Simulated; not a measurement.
# Sn2ZnNa6, a composed functional: a self-consistent calculation at fixed positions

Program: an electronic-structure code (development build), plane waves with its own PAW datasets. The cell is strained, with displaced atoms. It was generated, and needn't be a real material.

## Input

Lengths are in Å, energies in eV and positions fractional. Keys for the starting density, mixing and convergence are left out.

```yaml
crystal:
  lattice:
    - [-0.014222, 5.443029, -0.026838]
    - [5.063313, -2.734606, 0.000401]
    - [1.336236, 0.04183, -9.338674]
  atoms:
    - { symbol: Sn, position: [0.113121, 0.307257, 0.750035] }
    - { symbol: Sn, position: [0.786573, 0.688697, 0.262414] }
    - { symbol: Zn, position: [0.023608, 0.024604, 0.983893] }
    - { symbol: Na, position: [0.413109, 0.914574, 0.746727] }
    - { symbol: Na, position: [0.544348, 0.110642, 0.233185] }
    - { symbol: Na, position: [0.276719, 0.58988, 0.058997] }
    - { symbol: Na, position: [0.68752, 0.439429, 0.926078] }
    - { symbol: Na, position: [0.193167, 0.391406, 0.362681] }
    - { symbol: Na, position: [0.843256, 0.689589, 0.625896] }
kpoints:
  mp_grid: { grid: [4, 4, 2], shift: [0.0, 0.0, 0.5] }
magnetization:
  spin_polarized: false
scf:
  occupations: { method: fermi_dirac }
  lower_state_search: "off"
hamiltonian:
  pseudopotentials: { kind: paw }
  xc:
    exchange: { pbe: { weight: 1.0, kappa: 0.913, mu: 0.1125 } }
    correlation: pbe
basis:
  ecutwfc: 420
```

## Result

- Free energy: -23968.9880 eV per cell, -2663.2209 eV per atom (its zero depends on the PAW datasets)
- Energy extrapolated to zero smearing: -23968.9596 eV per cell
- Valence electrons: 94
- k-points at the start of the run: 16
- Spin: not polarised

Electrons near each atom are the smooth valence density's integral over a sphere (radii in Å: Sn 1.40, Zn 1.40, Na 1.40). The spheres may overlap, only waves up to 11 Å⁻¹ are summed, and the values aren't ionic charges.

| Atom | Electrons |
|---|---|
| Sn 1 | 12.29 |
| Sn 2 | 12.20 |
| Zn 3 | 11.14 |
| Na 4 | 8.27 |
| Na 5 | 8.28 |
| Na 6 | 8.30 |
| Na 7 | 8.31 |
| Na 8 | 8.26 |
| Na 9 | 8.22 |

Long-wave Fourier components of the smooth valence density, as its integral over the cell times exp(-iG·r), in electrons:

| h k l | d, Å | Re | Im |
|---|---|---|---|
| 0 0 1 | 9.335 | 15.2 | 1.53 |
| 0 1 0 | 5.003 | -8.13 | 0.87 |
| 1 -1 0 | 4.795 | 12.4 | 1.29 |
| 1 0 0 | 4.768 | 9.81 | -1.08 |
| 0 1 1 | 4.701 | 10.2 | 0.11 |
| 0 0 2 | 4.667 | -18.2 | 2.72 |
| 1 0 1 | 4.386 | 8.38 | 5.04 |
| 1 -1 -1 | 4.374 | 4.84 | 2.03 |
| 0 1 -1 | 4.167 | -1.11 | -6.90 |
| 1 -1 1 | 4.164 | -1.72 | -2.59 |
| 1 0 -1 | 4.119 | -6.81 | -9.76 |
| 0 1 2 | 3.689 | 10.7 | -2.68 |
| 1 0 2 | 3.472 | 11.1 | -1.63 |
| 1 -1 -2 | 3.450 | 11.4 | -5.55 |

This state isn't known to be the ground state.
